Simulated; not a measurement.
# SGe, PBE with spin-orbit coupling: a self-consistent calculation at fixed positions

Program: an electronic-structure code (development build), plane waves with its own PAW datasets. The cell is a known structure type with other elements put in, at an estimated volume. It was generated, and needn't be a real material.

## Input

Lengths are in Å, energies in eV and positions fractional. Keys for the starting density, mixing and convergence are left out.

```yaml
crystal:
  lattice:
    - [0.0, 2.589207, 2.589207]
    - [2.589207, 0.0, 2.589207]
    - [2.589207, 2.589207, 0.0]
  atoms:
    - { symbol: S, position: [0.5, 0.5, 0.5] }
    - { symbol: Ge, position: [0.0, 0.0, 0.0] }
kpoints:
  mp_grid: { grid: [6, 6, 6], shift: [0.0, 0.0, 0.0] }
magnetization:
  noncollinear: true
  spin_orbit: true
scf:
  occupations: { method: fermi_dirac }
hamiltonian:
  pseudopotentials: { kind: paw_fr }
  xc: pbe
basis:
  ecutwfc: 420
```

## Result

- Free energy: -5197.4036 eV per cell, -2598.7018 eV per atom (its zero depends on the PAW datasets)
- Energy extrapolated to zero smearing: -5197.4019 eV per cell
- Valence electrons: 20
- k-points at the start of the run: 16
- Spin: spinor wavefunctions, with every site's spin moment under 0.01 μB

Electrons near each atom are the smooth valence density's integral over a sphere (radii in Å: S 1.32, Ge 1.40). The spheres may overlap, only waves up to 11 Å⁻¹ are summed, and the values aren't ionic charges.

| Atom | Electrons |
|---|---|
| S 1 | 5.45 |
| Ge 2 | 12.71 |

Long-wave Fourier components of the smooth valence density, as its integral over the cell times exp(-iG·r), in electrons:

| h k l | d, Å | Re | Im |
|---|---|---|---|
| 0 0 1 | 2.990 | 6.98 | 0.00 |
| 0 1 0 | 2.990 | 6.98 | 0.00 |
| 1 0 0 | 2.990 | 6.98 | 0.00 |
| 1 1 1 | 2.990 | 6.98 | 0.00 |
| 0 1 1 | 2.589 | 10.8 | 0.00 |
| 1 0 1 | 2.589 | 10.8 | 0.00 |
| 1 1 0 | 2.589 | 10.8 | 0.00 |
| 0 1 -1 | 1.831 | 7.26 | 0.00 |
| 1 0 -1 | 1.831 | 7.26 | 0.00 |
| 1 1 2 | 1.831 | 7.26 | 0.00 |
| 1 2 1 | 1.831 | 7.26 | 0.00 |
| 1 -1 0 | 1.831 | 7.26 | 0.00 |
| 2 1 1 | 1.831 | 7.26 | 0.00 |
| 0 1 2 | 1.561 | 5.83 | 0.00 |

This state isn't known to be the ground state.
